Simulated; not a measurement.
# Ba3Zn2N4, r2SCAN: a self-consistent calculation at fixed positions

Program: an electronic-structure code (development build), plane waves with its own PAW datasets. The cell is a crystal's, with a point defect. It was generated, and needn't be a real material.

## Input

Lengths are in Å, energies in eV and positions fractional. Keys for the starting density, mixing and convergence are left out.

```yaml
crystal:
  lattice:
    - [-1.990028, 1.910579, 6.399755]
    - [4.009084, -0.003559, 0.010364]
    - [-0.007119, 7.90349, -0.085328]
  atoms:
    - { symbol: Ba, position: [0.685858, 0.306816, 0.330301] }
    - { symbol: Ba, position: [0.671953, 0.30253, 0.837901] }
    - { symbol: Ba, position: [0.316537, 0.659044, 0.67267] }
    - { symbol: Zn, position: [0.993507, 0.957857, 0.998312] }
    - { symbol: Zn, position: [0.009575, 0.986783, 0.47846] }
    - { symbol: "N", position: [0.31062, 0.177224, 0.912952] }
    - { symbol: "N", position: [0.285234, 0.165168, 0.408509] }
    - { symbol: "N", position: [0.714392, 0.872102, 0.574879] }
    - { symbol: "N", position: [0.721168, 0.889044, 0.091241] }
kpoints:
  mp_grid: { grid: [3, 5, 3], shift: [0.5, 0.0, 0.0] }
magnetization:
  spin_polarized: false
scf:
  occupations: { method: fermi_dirac }
  lower_state_search: "off"
hamiltonian:
  pseudopotentials: { kind: paw }
  xc: r2scan
basis:
  ecutwfc: 500
```

## Result

- Free energy: -26083.4276 eV per cell, -2898.1586 eV per atom (its zero depends on the PAW datasets)
- Energy extrapolated to zero smearing: -26083.3160 eV per cell
- Valence electrons: 74
- k-points at the start of the run: 23
- Spin: not polarised

Electrons near each atom are the smooth valence density's integral over a sphere (radii in Å: Ba 1.40, Zn 1.40, N 1.02). The spheres may overlap, only waves up to 11 Å⁻¹ are summed, and the values aren't ionic charges.

| Atom | Electrons |
|---|---|
| Ba 1 | 7.45 |
| Ba 2 | 7.50 |
| Ba 3 | 7.44 |
| Zn 4 | 11.73 |
| Zn 5 | 11.92 |
| N 6 | 4.63 |
| N 7 | 4.66 |
| N 8 | 4.74 |
| N 9 | 4.74 |

Long-wave Fourier components of the smooth valence density, as its integral over the cell times exp(-iG·r), in electrons:

| h k l | d, Å | Re | Im |
|---|---|---|---|
| 0 0 1 | 7.599 | -3.49 | 5.00 |
| 1 0 0 | 6.425 | 7.18 | 6.76 |
| 1 0 1 | 5.748 | 6.79 | -0.51 |
| 1 0 -1 | 4.351 | -4.47 | 7.29 |
| 0 1 0 | 3.833 | 22.4 | -3.51 |
| 1 -1 0 | 3.822 | 18.8 | -5.10 |
| 0 0 2 | 3.799 | 18.5 | 7.43 |
| 1 0 2 | 3.754 | 22.3 | -1.32 |
| 1 -1 1 | 3.537 | -2.28 | -6.26 |
| 0 1 1 | 3.536 | -2.37 | -4.53 |
| 0 1 -1 | 3.318 | 3.60 | 2.65 |
| 1 -1 -1 | 3.303 | 3.10 | 0.26 |
| 2 0 1 | 3.303 | -0.75 | -0.83 |
| 2 0 0 | 3.213 | -3.45 | -2.18 |

This state isn't known to be the ground state.
